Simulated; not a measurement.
# SrHfO3, a composed functional: a self-consistent calculation at fixed positions

Program: an electronic-structure code (development build), plane waves with its own PAW datasets. The cell is strained, with displaced atoms. It was generated, and needn't be a real material.

## Input

Lengths are in Å, energies in eV and positions fractional. Keys for the starting density, mixing and convergence are left out.

```yaml
crystal:
  lattice:
    - [4.050786, -0.013405, -0.109932]
    - [-0.013405, 4.114337, 0.020882]
    - [-0.109932, 0.020882, 4.133554]
  atoms:
    - { symbol: Sr, position: [0.95945, 0.004761, 0.991979] }
    - { symbol: Hf, position: [0.509283, 0.482633, 0.491174] }
    - { symbol: O, position: [0.497979, 0.514406, 0.009034] }
    - { symbol: O, position: [0.00441, 0.502022, 0.499154] }
    - { symbol: O, position: [0.499592, 0.965906, 0.48747] }
kpoints:
  mp_grid: { grid: [3, 3, 3], shift: [0, 0, 0] }
magnetization:
  spin_polarized: false
scf:
  occupations: { method: fermi_dirac, width: 0.022 }
hamiltonian:
  pseudopotentials: { kind: paw }
  xc:
    exchange: pbe
    correlation: pbe
    exx: { coeff: 0.271, omega: 0.171 }
basis:
  ecutwfc: 420
```

## Result

The hybrid ran on the mesh above. Its free energy and density were then corrected to a 5×5×4 mesh, by adding the change that a PBE run showed between the two meshes.

- Free energy: -20979.4155 eV per cell, -4195.8831 eV per atom (its zero depends on the PAW datasets)
- Valence electrons: 54
- k-points at the start of the run: 14
- Spin: not polarised

Electrons near each atom are the smooth valence density's integral over a sphere (radii in Å: Sr 1.40, Hf 1.40, O 0.95). The spheres may overlap, only waves up to 11 Å⁻¹ are summed, and the values aren't ionic charges.

| Atom | Electrons |
|---|---|
| Sr 1 | 7.97 |
| Hf 2 | 24.64 |
| O 3 | 5.80 |
| O 4 | 5.83 |
| O 5 | 5.81 |

Long-wave Fourier components of the smooth valence density, as the integral over the cell of the density times exp(-iG·r), in electrons:

| h k l | d, Å | Re | Im |
|---|---|---|---|
| 0 0 1 | 4.129 | -19.4 | -1.57 |
| 0 1 0 | 4.114 | -19.4 | -0.71 |
| 1 0 0 | 4.046 | -19.5 | 2.53 |
| 1 0 -1 | 2.971 | 17.0 | -1.55 |
| 0 1 1 | 2.929 | 17.0 | 2.22 |
| 0 1 -1 | 2.900 | 16.9 | 0.02 |
| 1 -1 0 | 2.894 | 16.5 | -0.10 |
| 1 1 0 | 2.876 | 16.7 | 0.71 |
| 1 0 1 | 2.815 | 16.3 | 1.89 |
| 1 -1 -1 | 2.422 | 0.30 | 3.51 |
| 1 1 -1 | 2.395 | 0.08 | 0.93 |
| 1 1 1 | 2.326 | -0.23 | -0.20 |
| 1 -1 1 | 2.321 | -0.14 | 2.29 |
| 0 0 2 | 2.064 | 24.6 | 1.79 |

This state isn't known to be the ground state.
